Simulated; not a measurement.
# SnCl4Cu2Hg, r2SCAN +U with spin-orbit coupling: a self-consistent calculation at fixed positions

Program: an electronic-structure code (development build), plane waves with its own PAW datasets. The cell is a known structure type with other elements put in, then strained and with its atoms displaced. It was generated, and needn't be a real material.

## Input

Lengths are in Å, energies in eV and positions fractional. Keys for the starting density, mixing and convergence are left out.

```yaml
crystal:
  lattice:
    - [0.010445, 5.938599, -0.01708]
    - [5.992502, 0.010445, -0.008375]
    - [3.009677, 2.991251, -5.849152]
  atoms:
    - { symbol: Sn, position: [0.517211, 0.499078, 0.994073] }
    - { symbol: Cl, position: [0.390449, 0.387643, 0.727505] }
    - { symbol: Cl, position: [0.593484, 0.105926, 0.284101] }
    - { symbol: Cl, position: [0.879994, 0.889237, 0.730133] }
    - { symbol: Cl, position: [0.111839, 0.578088, 0.281615] }
    - { symbol: Cu, position: [0.738985, 0.256432, 0.504133], spin: 1, spin_axis: [0.41649, 0.41394, -0.80943] }
    - { symbol: Cu, position: [0.272204, 0.760129, 0.482388], spin: 1, spin_axis: [0.41649, 0.41394, -0.80943] }
    - { symbol: Hg, position: [0.013108, 0.998864, 0.997693] }
kpoints:
  mp_grid: { grid: [4, 4, 3], shift: [0.5, 0.0, 0.0] }
magnetization:
  noncollinear: true
  spin_orbit: true
scf:
  occupations: { method: fermi_dirac }
hamiltonian:
  pseudopotentials: { kind: paw_fr }
  xc: r2scan
  hubbard:
    projectors: all-electron-ortho-atomic
    sites: [{ species: Cu, l: d, u_eff: 2.23 }]
basis:
  ecutwfc: 500
```

## Result

- Free energy: -37424.7978 eV per cell, -4678.0997 eV per atom (its zero depends on the PAW datasets)
- Energy extrapolated to zero smearing: -37424.7959 eV per cell
- Valence electrons: 100
- k-points at the start of the run: 48
- Spin: spinor wavefunctions, with every site's spin moment under 0.01 μB

Electrons near each atom are the smooth valence density's integral over a sphere (radii in Å: Sn 1.40, Cl 1.28, Cu 1.40, Hg 1.40). The spheres may overlap, only waves up to 11 Å⁻¹ are summed, and the values aren't ionic charges.

| Atom | Electrons |
|---|---|
| Sn 1 | 12.08 |
| Cl 2 | 6.29 |
| Cl 3 | 6.29 |
| Cl 4 | 6.27 |
| Cl 5 | 6.26 |
| Cu 6 | 18.27 |
| Cu 7 | 18.23 |
| Hg 8 | 18.67 |

Eigenvalues of the Hubbard occupation matrices (spin and orbital together):

- Cu 6 3d: 0.99 0.99 0.99 0.99 0.99 0.99 0.99 0.99 1.00 1.00
- Cu 7 3d: 0.99 0.99 0.99 0.99 0.99 0.99 1.00 1.00 1.00 1.00

Long-wave Fourier components of the smooth valence density, as its integral over the cell times exp(-iG·r), in electrons:

| h k l | d, Å | Re | Im |
|---|---|---|---|
| 0 0 1 | 5.836 | -9.77 | -0.67 |
| 0 1 1 | 5.337 | 7.14 | 0.74 |
| 0 1 0 | 5.325 | 5.76 | -0.83 |
| 1 0 1 | 5.305 | 6.49 | -0.16 |
| 1 0 0 | 5.281 | 1.63 | -0.30 |
| 1 1 1 | 4.226 | -7.01 | 1.44 |
| 1 -1 0 | 4.211 | -6.78 | -2.25 |
| 1 1 2 | 3.433 | 54.1 | -17.5 |
| 1 -1 1 | 3.418 | 54.3 | 16.1 |
| 1 1 0 | 3.413 | 51.5 | 11.2 |
| 1 -1 -1 | 3.411 | 53.1 | -19.7 |
| 0 1 2 | 3.268 | 1.59 | 0.17 |
| 1 0 2 | 3.263 | 6.16 | -0.31 |
| 0 1 -1 | 3.259 | 3.03 | 0.22 |

This state isn't known to be the ground state.
